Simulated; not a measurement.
# O4Ag2Cu2, r2SCAN +U: a self-consistent calculation at fixed positions

Program: an electronic-structure code (development build), plane waves with its own PAW datasets. The cell matches entry 1509289 of the Crystallography Open Database, at 0.963 times its volume per atom.

## Input

Lengths are in Å, energies in eV and positions fractional. Keys for the starting density, mixing and convergence are left out.

```yaml
crystal:
  lattice:
    - [4.79074955, 1.38686271, -5.51602819]
    - [2.99986581, -1.38686271, 0.0]
    - [1.20898206, 1.38686271, 5.51602819]
  atoms:
    - { symbol: O, position: [0.22335, 0.1457, 0.92235] }
    - { symbol: O, position: [0.72335, 0.1457, 0.42235] }
    - { symbol: O, position: [0.27665, 0.8543, 0.57765] }
    - { symbol: O, position: [0.77665, 0.8543, 0.07765] }
    - { symbol: Ag, position: [0.0, 0.0, 0.0] }
    - { symbol: Ag, position: [0.5, 0.0, 0.5] }
    - { symbol: Cu, position: [0.0, 0.5, 0.5] }
    - { symbol: Cu, position: [0.5, 0.5, 0.0] }
kpoints:
  mp_grid: { grid: [4, 7, 4], shift: [0.0, 0.0, 0.5] }
magnetization:
  spin_polarized: true
scf:
  occupations: { method: fermi_dirac }
hamiltonian:
  pseudopotentials: { kind: paw }
  xc: r2scan
  hubbard:
    projectors: all-electron-ortho-atomic
    sites: [{ species: Cu, l: d, u_eff: 1.75 }]
basis:
  ecutwfc: 500
```

## Result

- Free energy: -30737.1796 eV per cell, -3842.1475 eV per atom (its zero depends on the PAW datasets)
- Energy extrapolated to zero smearing: -30737.1553 eV per cell
- Valence electrons: 100
- k-points at the start of the run: 56
- Spin: collinear, with every site's spin moment under 0.01 μB

Electrons near each atom are the smooth valence density's integral over a sphere (radii in Å: O 0.95, Ag 1.40, Cu 1.40). The spheres may overlap, only waves up to 11 Å⁻¹ are summed, and the values aren't ionic charges.

| Atom | Electrons |
|---|---|
| O 1 | 5.66 |
| O 2 | 5.66 |
| O 3 | 5.66 |
| O 4 | 5.66 |
| Ag 5 | 18.05 |
| Ag 6 | 18.05 |
| Cu 7 | 19.76 |
| Cu 8 | 19.76 |

Long-wave Fourier components of the smooth valence density, as its integral over the cell times exp(-iG·r), in electrons:

| h k l | d, Å | Re | Im |
|---|---|---|---|
| 1 0 -1 | 5.516 | -8.28 | 0.00 |
| 2 1 0 | 2.930 | -18.1 | 0.00 |
| 1 1 1 | 2.853 | 48.0 | 0.00 |
| 2 0 -2 | 2.758 | 38.0 | 0.00 |
| 0 1 0 | 2.495 | 4.71 | 0.00 |
| 1 0 1 | 2.495 | 4.71 | 0.00 |
| 1 1 -1 | 2.398 | 32.6 | 0.00 |
| 2 0 0 | 2.398 | 32.6 | 0.00 |
| 3 1 -1 | 2.385 | 58.0 | 0.00 |
| 0 1 2 | 2.265 | 8.75 | 0.00 |
| 1 -1 -1 | 2.166 | 50.3 | 0.00 |
| 0 0 2 | 2.166 | 50.3 | 0.00 |
| 2 1 -2 | 1.988 | -6.02 | 0.00 |
| 3 0 -1 | 1.988 | -6.01 | 0.00 |

This state isn't known to be the ground state.
